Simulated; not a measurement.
# Fe2Cu6P5, r2SCAN: a self-consistent calculation at fixed positions

Program: an electronic-structure code (development build), plane waves with its own PAW datasets. The cell is a known structure type with other elements put in, then strained and with its atoms displaced. It was generated, and needn't be a real material.

## Input

Lengths are in Å, energies in eV and positions fractional. Keys for the starting density, mixing and convergence are left out.

```yaml
crystal:
  lattice:
    - [-0.078121, 3.751753, -0.145076]
    - [3.657373, -0.078121, 0.029185]
    - [1.701476, 2.275004, -11.465092]
  atoms:
    - { symbol: Fe, position: [0.325744, 0.375499, 0.280654] }
    - { symbol: Fe, position: [0.647562, 0.644, 0.707091] }
    - { symbol: Cu, position: [0.034051, 0.55108, 0.894665] }
    - { symbol: Cu, position: [0.566619, 0.073132, 0.862563] }
    - { symbol: Cu, position: [0.960773, 0.386404, 0.096791] }
    - { symbol: Cu, position: [0.432887, 0.951954, 0.114695] }
    - { symbol: Cu, position: [0.772483, 0.292805, 0.482611] }
    - { symbol: Cu, position: [0.243476, 0.719638, 0.514273] }
    - { symbol: P, position: [0.478622, 0.51883, 0.992939] }
    - { symbol: P, position: [0.047491, 0.046204, 0.786357] }
    - { symbol: P, position: [0.944087, 0.930388, 0.191077] }
    - { symbol: P, position: [0.232866, 0.186479, 0.609739] }
    - { symbol: P, position: [0.770576, 0.869683, 0.372592] }
kpoints:
  mp_grid: { grid: [5, 5, 2], shift: [0.5, 0.0, 0.0] }
magnetization:
  spin_polarized: false
scf:
  occupations: { method: gaussian, width: 0.0172 }
  lower_state_search: "off"
hamiltonian:
  pseudopotentials: { kind: paw }
  xc: r2scan
basis:
  ecutwfc: 500
```

## Result

- Free energy: -52544.8041 eV per cell, -4041.9080 eV per atom (its zero depends on the PAW datasets)
- Energy extrapolated to zero smearing: -52544.8028 eV per cell
- Valence electrons: 171
- k-points at the start of the run: 26
- Spin: not polarised

Electrons near each atom are the smooth valence density's integral over a sphere (radii in Å: Fe 1.40, Cu 1.40, P 1.39). The spheres may overlap, only waves up to 11 Å⁻¹ are summed, and the values aren't ionic charges.

| Atom | Electrons |
|---|---|
| Fe 1 | 15.42 |
| Fe 2 | 15.49 |
| Cu 3 | 19.61 |
| Cu 4 | 19.69 |
| Cu 5 | 19.85 |
| Cu 6 | 19.76 |
| Cu 7 | 19.18 |
| Cu 8 | 19.23 |
| P 9 | 5.57 |
| P 10 | 6.21 |
| P 11 | 6.61 |
| P 12 | 5.40 |
| P 13 | 5.12 |

Long-wave Fourier components of the smooth valence density, as its integral over the cell times exp(-iG·r), in electrons:

| h k l | d, Å | Re | Im |
|---|---|---|---|
| 0 0 1 | 11.381 | 12.4 | 2.05 |
| 0 0 2 | 5.691 | 16.5 | -1.30 |
| 0 0 3 | 3.794 | -45.2 | -4.72 |
| 1 0 1 | 3.737 | -14.5 | -3.15 |
| 1 0 0 | 3.647 | -5.72 | -1.04 |
| 0 1 0 | 3.616 | -16.8 | -6.16 |
| 0 1 1 | 3.601 | -10.7 | -6.38 |
| 1 0 2 | 3.462 | 11.3 | 1.35 |
| 0 1 -1 | 3.310 | 24.0 | -5.10 |
| 0 1 2 | 3.276 | 2.94 | -4.67 |
| 1 0 -1 | 3.258 | 20.7 | 1.94 |
| 1 0 3 | 3.005 | 18.8 | 2.55 |
| 0 1 -2 | 2.869 | -12.7 | 2.95 |
| 0 0 4 | 2.845 | -11.4 | -7.51 |

This state isn't known to be the ground state.
